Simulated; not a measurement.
# Sr2Zn4, PBE: a self-consistent calculation at fixed positions

Program: an electronic-structure code (development build), plane waves with its own PAW datasets. The cell is strained, with displaced atoms. It was generated, and needn't be a real material.

## Input

Lengths are in Å, energies in eV and positions fractional. Keys for the starting density, mixing and convergence are left out.

```yaml
crystal:
  lattice:
    - [-2.435252, 4.016661, 4.089608]
    - [4.819098, -0.038652, 0.007113]
    - [2.372207, 3.864247, -3.97621]
  atoms:
    - { symbol: Sr, position: [0.294648, 0.030748, 0.193873] }
    - { symbol: Sr, position: [0.691163, 0.944906, 0.801001] }
    - { symbol: Zn, position: [0.281541, 0.344379, 0.606599] }
    - { symbol: Zn, position: [0.890517, 0.337388, 0.222758] }
    - { symbol: Zn, position: [0.720068, 0.669341, 0.3878] }
    - { symbol: Zn, position: [0.111467, 0.671686, 0.768231] }
kpoints:
  mp_grid: { grid: [3, 4, 3], shift: [0.5, 0.0, 0.0] }
magnetization:
  spin_polarized: false
scf:
  occupations: { method: fermi_dirac }
  lower_state_search: "off"
hamiltonian:
  pseudopotentials: { kind: paw }
  xc: pbe
basis:
  ecutwfc: 420
```

## Result

- Free energy: -20365.9627 eV per cell, -3394.3271 eV per atom (its zero depends on the PAW datasets)
- Energy extrapolated to zero smearing: -20365.8888 eV per cell
- Valence electrons: 68
- k-points at the start of the run: 19
- Spin: not polarised

Electrons near each atom are the smooth valence density's integral over a sphere (radii in Å: Sr 1.40, Zn 1.40). The spheres may overlap, only waves up to 11 Å⁻¹ are summed, and the values aren't ionic charges.

| Atom | Electrons |
|---|---|
| Sr 1 | 8.01 |
| Sr 2 | 7.99 |
| Zn 3 | 11.11 |
| Zn 4 | 11.08 |
| Zn 5 | 11.10 |
| Zn 6 | 11.09 |

Long-wave Fourier components of the smooth valence density, as its integral over the cell times exp(-iG·r), in electrons:

| h k l | d, Å | Re | Im |
|---|---|---|---|
| 1 0 0 | 5.719 | 7.51 | -0.30 |
| 0 0 1 | 5.559 | -8.50 | -0.13 |
| 0 1 0 | 4.143 | -7.93 | 1.66 |
| 1 -1 0 | 4.140 | -0.73 | 0.31 |
| 1 -1 -1 | 4.131 | -7.66 | -0.71 |
| 0 1 1 | 4.082 | 1.12 | -0.39 |
| 1 0 -1 | 4.035 | -9.63 | 0.84 |
| 1 0 1 | 3.939 | 17.1 | -0.23 |
| 2 -1 -1 | 2.908 | -15.0 | -0.21 |
| 1 1 0 | 2.895 | -14.2 | -0.10 |
| 2 -1 0 | 2.892 | -21.0 | -0.27 |
| 0 1 -1 | 2.872 | 15.6 | -0.30 |
| 2 0 0 | 2.860 | -19.2 | -0.49 |
| 1 1 1 | 2.856 | -21.6 | -1.10 |

This state isn't known to be the ground state.
